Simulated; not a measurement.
# Cs2Br6Au, PBE: a self-consistent calculation at fixed positions

Program: an electronic-structure code (development build), plane waves with its own PAW datasets. The cell is a known structure type with other elements put in, then strained and with its atoms displaced. It was generated, and needn't be a real material.

## Input

Lengths are in Å, energies in eV and positions fractional. Keys for the starting density, mixing and convergence are left out.

```yaml
crystal:
  lattice:
    - [0.022086, 5.518791, 5.648142]
    - [5.459655, -0.104322, 5.774549]
    - [5.354933, 5.540476, 0.0004]
  atoms:
    - { symbol: Cs, position: [0.240349, 0.253237, 0.2435] }
    - { symbol: Cs, position: [0.755274, 0.759655, 0.742286] }
    - { symbol: Br, position: [0.738639, 0.250479, 0.270837] }
    - { symbol: Br, position: [0.248935, 0.766793, 0.23522] }
    - { symbol: Br, position: [0.250825, 0.739074, 0.767415] }
    - { symbol: Br, position: [0.757459, 0.257473, 0.734185] }
    - { symbol: Br, position: [0.2513, 0.238481, 0.736931] }
    - { symbol: Br, position: [0.747963, 0.736023, 0.25763] }
    - { symbol: Au, position: [0.008047, 0.98877, 0.979449] }
kpoints:
  mp_grid: { grid: [3, 3, 3], shift: [0.5, 0.0, 0.5] }
magnetization:
  spin_polarized: false
scf:
  occupations: { method: fermi_dirac }
  lower_state_search: "off"
hamiltonian:
  pseudopotentials: { kind: paw }
  xc: pbe
basis:
  ecutwfc: 420
```

## Result

- Free energy: -41197.2534 eV per cell, -4577.4726 eV per atom (its zero depends on the PAW datasets)
- Energy extrapolated to zero smearing: -41197.1677 eV per cell
- Valence electrons: 79
- k-points at the start of the run: 14
- Spin: not polarised

Electrons near each atom are the smooth valence density's integral over a sphere (radii in Å: Cs 1.40, Br 1.40, Au 1.40). The spheres may overlap, only waves up to 11 Å⁻¹ are summed, and the values aren't ionic charges.

| Atom | Electrons |
|---|---|
| Cs 1 | 6.68 |
| Cs 2 | 6.68 |
| Br 3 | 5.90 |
| Br 4 | 5.93 |
| Br 5 | 6.01 |
| Br 6 | 5.93 |
| Br 7 | 5.94 |
| Br 8 | 5.93 |
| Au 9 | 17.53 |

Long-wave Fourier components of the smooth valence density, as its integral over the cell times exp(-iG·r), in electrons:

| h k l | d, Å | Re | Im |
|---|---|---|---|
| 0 1 0 | 6.547 | 17.0 | 1.11 |
| 1 1 1 | 6.387 | 16.1 | 2.49 |
| 0 0 1 | 6.382 | 15.7 | 2.09 |
| 1 0 0 | 6.355 | 17.1 | -0.82 |
| 1 1 0 | 5.709 | 14.5 | -0.59 |
| 1 0 1 | 5.580 | 14.5 | -1.02 |
| 0 1 1 | 5.395 | 14.1 | 5.33 |
| 0 1 -1 | 4.035 | 14.8 | 0.59 |
| 1 2 1 | 3.966 | 14.4 | 0.90 |
| 2 1 1 | 3.947 | 14.5 | 0.82 |
| 1 -1 0 | 3.907 | 14.5 | -2.31 |
| 1 0 -1 | 3.878 | 14.3 | -4.86 |
| 1 1 2 | 3.850 | 13.9 | 5.96 |
| 1 2 0 | 3.465 | 12.4 | 1.16 |

This state isn't known to be the ground state.
